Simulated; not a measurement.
# Ga2As2, r2SCAN: a self-consistent calculation at fixed positions

Program: an electronic-structure code (development build), plane waves with its own PAW datasets. The cell is a slab in vacuum. It was generated, and needn't be a real material.

## Input

Lengths are in Å, energies in eV and positions fractional. Keys for the starting density, mixing and convergence are left out.

```yaml
crystal:
  lattice:
    - [4.031186, 0.0, 0.0]
    - [1.964168, -3.583189, 0.0]
    - [0.0, 0.0, 21.28616514]
  atoms:
    - { symbol: Ga, position: [0.123155, 0.120065, 0.3993204] }
    - { symbol: Ga, position: [0.435716, 0.449818, 0.56449201] }
    - { symbol: As, position: [0.458773, 0.45992, 0.44078464] }
    - { symbol: As, position: [0.750542, 0.761319, 0.6006796] }
kpoints:
  mp_grid: { grid: [5, 5, 1], shift: [0.5, 0.5, 0.0] }
magnetization:
  spin_polarized: false
scf:
  occupations: { method: fermi_dirac, width: 0.0206 }
  lower_state_search: "off"
hamiltonian:
  pseudopotentials: { kind: paw }
  xc: r2scan
efield:
  axis: 3
  dipole_correction: true
basis:
  ecutwfc: 500
```

## Result

- Free energy: -17309.4876 eV per cell, -4327.3719 eV per atom (its zero depends on the PAW datasets)
- Energy extrapolated to zero smearing: -17309.4872 eV per cell
- Valence electrons: 56
- k-points at the start of the run: 13
- Spin: not polarised

Electrons near each atom are the smooth valence density's integral over a sphere (radii in Å: Ga 1.40, As 1.40). The spheres may overlap, only waves up to 11 Å⁻¹ are summed, and the values aren't ionic charges.

| Atom | Electrons |
|---|---|
| Ga 1 | 11.88 |
| Ga 2 | 12.05 |
| As 3 | 14.07 |
| As 4 | 14.05 |

Long-wave Fourier components of the smooth valence density, as its integral over the cell times exp(-iG·r), in electrons:

| h k l | d, Å | Re | Im |
|---|---|---|---|
| 0 0 1 | 21.286 | -48.0 | 0.89 |
| 0 0 2 | 10.643 | 27.4 | -1.16 |
| 0 0 3 | 7.095 | -1.95 | 0.55 |
| 0 0 4 | 5.322 | -19.4 | 0.69 |
| 0 0 5 | 4.257 | 30.7 | -2.04 |
| 0 1 0 | 3.583 | -12.2 | -1.39 |
| 0 0 6 | 3.548 | -31.0 | 2.97 |
| 1 0 0 | 3.535 | -12.7 | -2.39 |
| 0 1 1 | 3.534 | 1.88 | -1.67 |
| 0 1 -1 | 3.534 | 22.5 | 5.28 |
| 1 1 0 | 3.492 | 6.30 | 2.95 |
| 1 0 1 | 3.487 | 2.47 | -1.01 |
| 1 0 -1 | 3.487 | 22.5 | 6.41 |
| 1 1 1 | 3.446 | -13.8 | -11.0 |

This state isn't known to be the ground state.
